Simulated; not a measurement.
# Pb2Na2Ru2, r2SCANh: a self-consistent calculation at fixed positions

Program: an electronic-structure code (development build), plane waves with its own PAW datasets. The cell is a known structure type with other elements put in, at an estimated volume. It was generated, and needn't be a real material.

## Input

Lengths are in Å, energies in eV and positions fractional. Keys for the starting density, mixing and convergence are left out.

```yaml
crystal:
  lattice:
    - [1.783224, 3.08863, 0.0]
    - [-1.783224, 3.08863, 0.0]
    - [0.0, 0.0, 11.663183]
  atoms:
    - { symbol: Pb, position: [0.0, 0.0, 4.0e-05] }
    - { symbol: Pb, position: [0.0, 0.0, 0.50004] }
    - { symbol: Na, position: [0.3333, 0.3334, 0.2466] }
    - { symbol: Na, position: [0.6666, 0.6667, 0.7466] }
    - { symbol: Ru, position: [0.6667, 0.6666, 0.098] }
    - { symbol: Ru, position: [0.3334, 0.3333, 0.598] }
kpoints:
  mp_grid: { grid: [4, 4, 1], shift: [0, 0, 0] }
magnetization:
  spin_polarized: false
scf:
  occupations: { method: fermi_dirac }
hamiltonian:
  pseudopotentials: { kind: paw }
  xc: r2scanh
basis:
  ecutwfc: 500
```

## Result

The hybrid ran on the mesh above. Its free energy and density were then corrected to a 6×6×2 mesh, by adding the change that an r2SCAN run showed between the two meshes.

- Free energy: -38589.1763 eV per cell, -6431.5294 eV per atom (its zero depends on the PAW datasets)
- Valence electrons: 78
- k-points at the start of the run: 7
- Spin: not polarised

Electrons near each atom are the smooth valence density's integral over a sphere (radii in Å: Pb 1.40, Na 1.40, Ru 1.40). The spheres may overlap, only waves up to 11 Å⁻¹ are summed, and the values aren't ionic charges.

| Atom | Electrons |
|---|---|
| Pb 1 | 12.65 |
| Pb 2 | 12.65 |
| Na 3 | 8.46 |
| Na 4 | 8.46 |
| Ru 5 | 15.75 |
| Ru 6 | 15.75 |

Long-wave Fourier components of the smooth valence density, as its integral over the cell times exp(-iG·r), in electrons:

| h k l | d, Å | Re | Im |
|---|---|---|---|
| 0 0 2 | 5.832 | 16.4 | -27.1 |
| 0 1 0 | 3.089 | -1.34 | 0.00 |
| 1 0 0 | 3.089 | -1.34 | 0.00 |
| 1 1 0 | 3.089 | -1.33 | 0.00 |
| 0 1 1 | 2.986 | -1.79 | 13.6 |
| 0 1 -1 | 2.986 | 1.78 | 13.6 |
| 1 0 1 | 2.986 | -1.78 | 13.6 |
| 1 0 -1 | 2.986 | 1.79 | 13.6 |
| 1 1 1 | 2.986 | 1.79 | -13.6 |
| 1 1 -1 | 2.986 | -1.79 | -13.6 |
| 0 0 4 | 2.916 | 13.0 | -10.7 |
| 0 1 2 | 2.729 | 16.8 | 8.64 |
| 0 1 -2 | 2.729 | 16.8 | -8.65 |
| 1 0 2 | 2.729 | 16.8 | 8.65 |

This state isn't known to be the ground state.
